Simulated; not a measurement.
# ClBi2O4Cr, LDA +U: a self-consistent calculation at fixed positions

Program: an electronic-structure code (development build), plane waves with its own PAW datasets. The cell is a known structure type with other elements put in, then strained and with its atoms displaced. It was generated, and needn't be a real material.

## Input

Lengths are in Å, energies in eV and positions fractional. Keys for the starting density, mixing and convergence are left out.

```yaml
crystal:
  lattice:
    - [3.693939, 0.046596, -0.062491]
    - [0.046596, 3.709546, -0.051853]
    - [-0.144607, -0.119988, 8.979306]
  atoms:
    - { symbol: Cl, position: [0.971786, 0.042571, 0.522666] }
    - { symbol: Bi, position: [0.53961, 0.522275, 0.728464] }
    - { symbol: Bi, position: [0.541503, 0.459427, 0.281979] }
    - { symbol: O, position: [0.418992, 0.965843, 0.846718] }
    - { symbol: O, position: [0.967293, 0.47643, 0.864152] }
    - { symbol: O, position: [0.522267, 0.90439, 0.153706] }
    - { symbol: O, position: [0.051709, 0.522868, 0.171051] }
    - { symbol: Cr, position: [0.979803, 0.050831, 0.983097], spin: 3.0 }
kpoints:
  mp_grid: { grid: [5, 5, 2], shift: [0.0, 0.0, 0.5] }
magnetization:
  spin_polarized: true
scf:
  occupations: { method: fermi_dirac, width: 0.0167 }
  lower_state_search: "off"
hamiltonian:
  pseudopotentials: { kind: paw }
  xc: lda
  hubbard:
    projectors: all-electron-ortho-atomic
    sites: [{ l: d, u: 6.79, j: 0.97, site: 7 }]
    double_counting: amf
basis:
  ecutwfc: 420
```

## Result

- Free energy: -30760.8075 eV per cell, -3845.1009 eV per atom (its zero depends on the PAW datasets)
- Energy extrapolated to zero smearing: -30760.8075 eV per cell
- Valence electrons: 75
- k-points at the start of the run: 25
- Spin: collinear
- Total spin moment of the cell: about 1.0 μB

Electrons near each atom are the smooth valence density's integral over a sphere (radii in Å: Cl 1.28, Bi 1.40, O 0.95, Cr 1.40). The spheres may overlap, only waves up to 11 Å⁻¹ are summed, and the values aren't ionic charges. The spin moments are the program's own, from other spheres that don't overlap.

| Atom | Electrons | Spin moment, μB |
|---|---|---|
| Cl 1 | 6.18 | 0.01 |
| Bi 2 | 13.09 | 0.00 |
| Bi 3 | 13.03 | 0.00 |
| O 4 | 5.71 | 0.07 |
| O 5 | 5.75 | 0.07 |
| O 6 | 5.60 | 0.23 |
| O 7 | 5.64 | 0.19 |
| Cr 8 | 13.08 | 0.26 |

Eigenvalues of the Hubbard occupation matrices (spin up; spin down):

- Cr 8 3d: 0.06 0.11 0.19 0.99 0.99; 0.04 0.06 0.24 0.68 0.98

Long-wave Fourier components of the smooth valence density, as its integral over the cell times exp(-iG·r), in electrons:

| h k l | d, Å | Re | Im |
|---|---|---|---|
| 0 0 1 | 8.973 | 15.3 | 1.71 |
| 0 0 2 | 4.487 | -11.6 | 3.08 |
| 0 1 0 | 3.708 | -5.22 | -1.72 |
| 1 0 0 | 3.692 | -3.27 | 4.52 |
| 0 1 -1 | 3.459 | 8.43 | -2.19 |
| 1 0 -1 | 3.454 | 8.68 | -2.79 |
| 0 1 1 | 3.395 | 7.62 | 2.76 |
| 1 0 1 | 3.376 | 9.18 | 0.20 |
| 0 0 3 | 2.991 | -3.60 | 6.54 |
| 1 0 -2 | 2.897 | 25.6 | -2.00 |
| 0 1 -2 | 2.896 | 21.6 | -4.28 |
| 0 1 2 | 2.821 | 28.8 | -4.12 |
| 1 0 2 | 2.806 | 24.9 | 0.69 |
| 1 1 0 | 2.649 | 10.1 | -8.64 |

This state isn't known to be the ground state.
